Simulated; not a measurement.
# F6I2Sn4, a composed functional: a self-consistent calculation at fixed positions

Program: an electronic-structure code (development build), plane waves with its own PAW datasets. The cell is strained, with displaced atoms. It was generated, and needn't be a real material.

## Input

Lengths are in Å, energies in eV and positions fractional. Keys for the starting density, mixing and convergence are left out.

```yaml
crystal:
  lattice:
    - [0.118547, 4.292214, 0.046947]
    - [6.799989, -1.963011, -0.086407]
    - [0.087069, -0.100318, -9.346307]
  atoms:
    - { symbol: F, position: [0.196484, 0.392043, 0.471146] }
    - { symbol: F, position: [0.828001, 0.562294, 0.972376] }
    - { symbol: F, position: [0.248838, 0.412456, 0.030111] }
    - { symbol: F, position: [0.806714, 0.611979, 0.550687] }
    - { symbol: I, position: [0.037663, 0.022617, 0.738456] }
    - { symbol: I, position: [0.976512, 0.997913, 0.273356] }
    - { symbol: F, position: [0.273763, 0.560422, 0.769061] }
    - { symbol: F, position: [0.687955, 0.454796, 0.249146] }
    - { symbol: Sn, position: [0.377813, 0.702147, 0.578347] }
    - { symbol: Sn, position: [0.642137, 0.259321, 0.083307] }
    - { symbol: Sn, position: [0.372033, 0.761571, 0.924221] }
    - { symbol: Sn, position: [0.665148, 0.309038, 0.422187] }
kpoints:
  mp_grid: { grid: [4, 3, 2], shift: [0.0, 0.0, 0.5] }
magnetization:
  spin_polarized: false
scf:
  occupations: { method: cold, width: 0.191 }
  lower_state_search: "off"
hamiltonian:
  pseudopotentials: { kind: paw }
  xc: { exchange: rpw86, correlation: pbe }
basis:
  ecutwfc: 420
```

## Result

- Free energy: -44319.7997 eV per cell, -3693.3166 eV per atom (its zero depends on the PAW datasets)
- Energy extrapolated to zero smearing: -44319.7997 eV per cell
- Valence electrons: 132
- k-points at the start of the run: 12
- Spin: not polarised

Electrons near each atom are the smooth valence density's integral over a sphere (radii in Å: F 0.96, I 1.40, Sn 1.40). The spheres may overlap, only waves up to 11 Å⁻¹ are summed, and the values aren't ionic charges.

| Atom | Electrons |
|---|---|
| F 1 | 6.71 |
| F 2 | 6.66 |
| F 3 | 6.67 |
| F 4 | 6.72 |
| I 5 | 15.09 |
| I 6 | 15.11 |
| F 7 | 6.76 |
| F 8 | 6.80 |
| Sn 9 | 12.19 |
| Sn 10 | 12.08 |
| Sn 11 | 12.05 |
| Sn 12 | 12.36 |

Long-wave Fourier components of the smooth valence density, as the integral over the cell of the density times exp(-iG·r), in electrons:

| h k l | d, Å | Re | Im |
|---|---|---|---|
| 0 0 1 | 9.343 | -2.44 | 0.39 |
| 0 1 0 | 6.851 | -12.5 | -1.94 |
| 0 1 1 | 5.577 | -25.1 | 0.12 |
| 0 1 -1 | 5.474 | 27.1 | -1.03 |
| 0 0 2 | 4.672 | 7.90 | 1.06 |
| 1 0 0 | 4.156 | 3.17 | 0.01 |
| 1 -1 0 | 4.029 | 5.22 | 0.27 |
| 0 1 2 | 3.895 | -34.1 | 2.83 |
| 0 1 -2 | 3.825 | -33.6 | -1.42 |
| 1 0 -1 | 3.820 | -29.6 | -3.35 |
| 1 0 1 | 3.775 | 20.3 | -1.15 |
| 1 -1 -1 | 3.736 | 9.77 | -0.10 |
| 1 -1 1 | 3.664 | -24.9 | -2.81 |
| 0 2 0 | 3.425 | 8.37 | 0.63 |

This state isn't known to be the ground state.
